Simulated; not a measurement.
# Ba2Cr2O6, r2SCAN: a self-consistent calculation at fixed positions

Program: an electronic-structure code (development build), plane waves with its own PAW datasets. The cell is a known structure type with other elements put in, at an estimated volume. It was generated, and needn't be a real material.

## Input

Lengths are in Å, energies in eV and positions fractional. Keys for the starting density, mixing and convergence are left out.

```yaml
crystal:
  lattice:
    - [7.81225966, 0.0, 0.0]
    - [0.0, 3.90612983, 0.0]
    - [0.0, 0.0, 3.92390406]
  atoms:
    - { symbol: Ba, position: [0.0, 0.0, 0.0] }
    - { symbol: Ba, position: [0.5, 0.0, 0.0] }
    - { symbol: Cr, position: [0.25, 0.5, 0.49], spin: 3.0 }
    - { symbol: Cr, position: [0.75, 0.5, 0.49], spin: -3.0 }
    - { symbol: O, position: [0.25, 0.5, 0.019] }
    - { symbol: O, position: [0.75, 0.5, 0.019] }
    - { symbol: O, position: [0.25, 0.0, 0.517] }
    - { symbol: O, position: [0.75, 0.0, 0.517] }
    - { symbol: O, position: [0.0, 0.5, 0.517] }
    - { symbol: O, position: [0.5, 0.5, 0.517] }
kpoints:
  mp_grid: { grid: [3, 5, 5], shift: [0.5, 0.5, 0.5] }
magnetization:
  spin_polarized: true
scf:
  occupations: { method: fermi_dirac, width: 0.0706 }
hamiltonian:
  pseudopotentials: { kind: paw }
  xc: r2scan
basis:
  ecutwfc: 500
```

## Result

- Free energy: -22116.0280 eV per cell, -2211.6028 eV per atom (its zero depends on the PAW datasets)
- Energy extrapolated to zero smearing: -22115.9754 eV per cell
- Valence electrons: 84
- k-points at the start of the run: 18
- Spin: collinear
- Total spin moment of the cell: about 0.0 μB

Electrons near each atom are the smooth valence density's integral over a sphere (radii in Å: Ba 1.40, Cr 1.40, O 0.95). The spheres may overlap, only waves up to 11 Å⁻¹ are summed, and the values aren't ionic charges. The spin moments are the program's own, from other spheres that don't overlap.

| Atom | Electrons | Spin moment, μB |
|---|---|---|
| Ba 1 | 7.47 | 0.00 |
| Ba 2 | 7.47 | 0.00 |
| Cr 3 | 14.28 | 1.67 |
| Cr 4 | 14.28 | -1.67 |
| O 5 | 5.73 | -0.05 |
| O 6 | 5.73 | 0.05 |
| O 7 | 5.73 | -0.06 |
| O 8 | 5.73 | 0.06 |
| O 9 | 5.74 | 0.00 |
| O 10 | 5.74 | 0.00 |

Long-wave Fourier components of the smooth valence density, as the integral over the cell of the density times exp(-iG·r), in electrons:

| h k l | d, Å | Re | Im |
|---|---|---|---|
| 0 0 1 | 3.924 | -21.1 | -0.40 |
| 0 1 0 | 3.906 | -21.2 | 0.00 |
| 2 0 0 | 3.906 | -21.1 | 0.00 |
| 0 1 1 | 2.768 | 14.7 | 2.16 |
| 0 1 -1 | 2.768 | 14.7 | -2.16 |
| 2 0 1 | 2.768 | 14.7 | 2.16 |
| 2 0 -1 | 2.768 | 14.7 | -2.16 |
| 2 1 0 | 2.762 | 14.6 | 0.00 |
| 2 -1 0 | 2.762 | 14.6 | 0.00 |
| 2 1 1 | 2.259 | 9.66 | -3.34 |
| 2 1 -1 | 2.259 | 9.66 | 3.34 |
| 2 -1 1 | 2.259 | 9.66 | -3.34 |
| 2 -1 -1 | 2.259 | 9.66 | 3.34 |
| 0 0 2 | 1.962 | 31.7 | -2.32 |

This state isn't known to be the ground state.
